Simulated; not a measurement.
# DyRu2Si2, r2SCAN: a self-consistent calculation at fixed positions

Program: an electronic-structure code (development build), plane waves with its own PAW datasets. The cell is strained, with displaced atoms. It was generated, and needn't be a real material.

## Input

Lengths are in Å, energies in eV and positions fractional. Keys for the starting density, mixing and convergence are left out.

```yaml
crystal:
  lattice:
    - [0.086011, 4.110895, -0.101263]
    - [4.077996, 0.086011, -0.001321]
    - [2.083506, 2.213664, -4.815148]
  atoms:
    - { symbol: Dy, position: [0.024667, 0.939394, 0.001638] }
    - { symbol: Ru, position: [0.73451, 0.191244, 0.556819] }
    - { symbol: Ru, position: [0.317796, 0.738098, 0.467447] }
    - { symbol: Si, position: [0.343892, 0.334854, 0.254402] }
    - { symbol: Si, position: [0.673001, 0.616254, 0.675236] }
kpoints:
  mp_grid: { grid: [5, 5, 4], shift: [0.0, 0.0, 0.5] }
magnetization:
  spin_polarized: true
scf:
  occupations: { method: methfessel_paxton, width: 0.0119 }
hamiltonian:
  pseudopotentials: { kind: paw }
  xc: r2scan
basis:
  ecutwfc: 500
```

## Result

- Free energy: -23680.2856 eV per cell, -4736.0571 eV per atom (its zero depends on the PAW datasets)
- Energy extrapolated to zero smearing: -23680.2856 eV per cell
- Valence electrons: 60
- k-points at the start of the run: 50
- Spin: collinear
- Total spin moment of the cell: about 5.0 μB

Electrons near each atom are the smooth valence density's integral over a sphere (radii in Å: Dy 1.40, Ru 1.40, Si 1.40). The spheres may overlap, only waves up to 11 Å⁻¹ are summed, and the values aren't ionic charges. The spin moments are the program's own, from other spheres that don't overlap.

| Atom | Electrons | Spin moment, μB |
|---|---|---|
| Dy 1 | 17.81 | 4.88 |
| Ru 2 | 15.87 | 0.02 |
| Ru 3 | 15.78 | 0.02 |
| Si 4 | 3.96 | 0.00 |
| Si 5 | 4.89 | 0.00 |

Long-wave Fourier components of the smooth valence density, as its integral over the cell times exp(-iG·r), in electrons:

| h k l | d, Å | Re | Im |
|---|---|---|---|
| 0 0 1 | 4.760 | -10.0 | 1.50 |
| 1 0 1 | 3.838 | 11.3 | -2.77 |
| 0 1 0 | 3.748 | 14.5 | 5.80 |
| 0 1 1 | 3.745 | 14.6 | 4.91 |
| 1 0 0 | 3.704 | 6.46 | -1.13 |
| 1 1 1 | 2.955 | -4.97 | 3.79 |
| 1 -1 0 | 2.833 | -4.83 | 0.43 |
| 1 0 2 | 2.572 | 16.6 | -3.05 |
| 1 1 2 | 2.550 | 26.7 | 0.58 |
| 0 1 -1 | 2.505 | 4.70 | 2.17 |
| 0 1 2 | 2.503 | 4.60 | 3.95 |
| 1 1 0 | 2.472 | 24.5 | 3.13 |
| 1 -1 1 | 2.472 | 22.9 | -12.4 |
| 1 0 -1 | 2.453 | 19.5 | -2.54 |

This state isn't known to be the ground state. An open f shell has many self-consistent states, and a run often ends in a higher one.
